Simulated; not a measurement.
# S8Ho4Cu4, PBE: a self-consistent calculation at fixed positions

Program: an electronic-structure code (development build), plane waves with its own PAW datasets. The cell matches entry 7221517 of the Crystallography Open Database, at 1.008 times its volume per atom.

## Input

Lengths are in Å, energies in eV and positions fractional. Keys for the starting density, mixing and convergence are left out.

```yaml
crystal:
  lattice:
    - [13.40277456, 0.0, 0.0]
    - [0.0, 3.97605686, 0.0]
    - [0.0, 0.0, 6.28290775]
  atoms:
    - { symbol: S, position: [0.4617, 0.25, 0.76] }
    - { symbol: S, position: [0.0383, 0.75, 0.26] }
    - { symbol: S, position: [0.9617, 0.25, 0.74] }
    - { symbol: S, position: [0.5383, 0.75, 0.24] }
    - { symbol: Ho, position: [0.13474, 0.25, 0.49299], spin: 4.0 }
    - { symbol: Ho, position: [0.36526, 0.75, 0.99299], spin: -4.0 }
    - { symbol: Ho, position: [0.63474, 0.25, 0.00701], spin: 4.0 }
    - { symbol: Ho, position: [0.86526, 0.75, 0.50701], spin: -4.0 }
    - { symbol: Cu, position: [0.4469, 0.25, 0.389], spin: 1.0 }
    - { symbol: Cu, position: [0.0531, 0.75, 0.889], spin: -1.0 }
    - { symbol: Cu, position: [0.9469, 0.25, 0.111], spin: 1.0 }
    - { symbol: Cu, position: [0.5531, 0.75, 0.611], spin: -1.0 }
    - { symbol: S, position: [0.2931, 0.25, 0.2313] }
    - { symbol: S, position: [0.2069, 0.75, 0.7313] }
    - { symbol: S, position: [0.7931, 0.25, 0.2687] }
    - { symbol: S, position: [0.7069, 0.75, 0.7687] }
  symmetry: { detect: false, time_reversal: true }
kpoints:
  mp_grid: { grid: [2, 5, 3], shift: [0.0, 0.5, 0.5] }
magnetization:
  spin_polarized: true
scf:
  occupations: { method: gaussian, width: 0.1208 }
  lower_state_search: "off"
hamiltonian:
  pseudopotentials: { kind: paw }
  xc: pbe
basis:
  ecutwfc: 420
```

## Result

- Free energy: -79015.4989 eV per cell, -4938.4687 eV per atom (its zero depends on the PAW datasets)
- Energy extrapolated to zero smearing: -79015.4988 eV per cell
- Valence electrons: 208
- k-points at the start of the run: 16
- Spin: collinear

Electrons near each atom are the smooth valence density's integral over a sphere (radii in Å: S 1.32, Ho 1.40, Cu 1.40). The spheres may overlap, only waves up to 11 Å⁻¹ are summed, and the values aren't ionic charges. The spin moments are the program's own, from other spheres that don't overlap.

| Atom | Electrons | Spin moment, μB |
|---|---|---|
| S 1 | 5.45 | 0.00 |
| S 2 | 5.45 | 0.00 |
| S 3 | 5.45 | 0.00 |
| S 4 | 5.45 | 0.00 |
| Ho 5 | 18.85 | 3.73 |
| Ho 6 | 18.85 | -3.73 |
| Ho 7 | 18.85 | 3.73 |
| Ho 8 | 18.85 | -3.73 |
| Cu 9 | 18.54 | 0.00 |
| Cu 10 | 18.54 | 0.00 |
| Cu 11 | 18.54 | 0.00 |
| Cu 12 | 18.54 | 0.00 |
| S 13 | 5.46 | -0.01 |
| S 14 | 5.46 | 0.01 |
| S 15 | 5.46 | -0.01 |
| S 16 | 5.46 | 0.01 |

Long-wave Fourier components of the smooth valence density, as the integral over the cell of the density times exp(-iG·r), in electrons:

| h k l | d, Å | Re | Im |
|---|---|---|---|
| 2 0 0 | 6.701 | 47.3 | 0.00 |
| 1 0 1 | 5.689 | 1.12 | 0.00 |
| 1 0 -1 | 5.689 | 1.12 | 0.00 |
| 2 0 1 | 4.583 | 24.7 | 0.00 |
| 2 0 -1 | 4.583 | -24.7 | 0.00 |
| 3 0 1 | 3.641 | 76.1 | 0.00 |
| 3 0 -1 | 3.641 | 76.1 | 0.00 |
| 2 1 0 | 3.420 | -7.23 | 0.00 |
| 2 -1 0 | 3.420 | 7.23 | 0.00 |
| 0 1 1 | 3.360 | -41.7 | 0.00 |
| 0 1 -1 | 3.360 | 41.7 | 0.00 |
| 4 0 0 | 3.351 | -28.7 | 0.00 |
| 1 1 1 | 3.259 | 55.9 | 0.00 |
| 1 1 -1 | 3.259 | 55.9 | 0.00 |

This state isn't known to be the ground state. An open f shell has many self-consistent states, and a run often ends in a higher one.
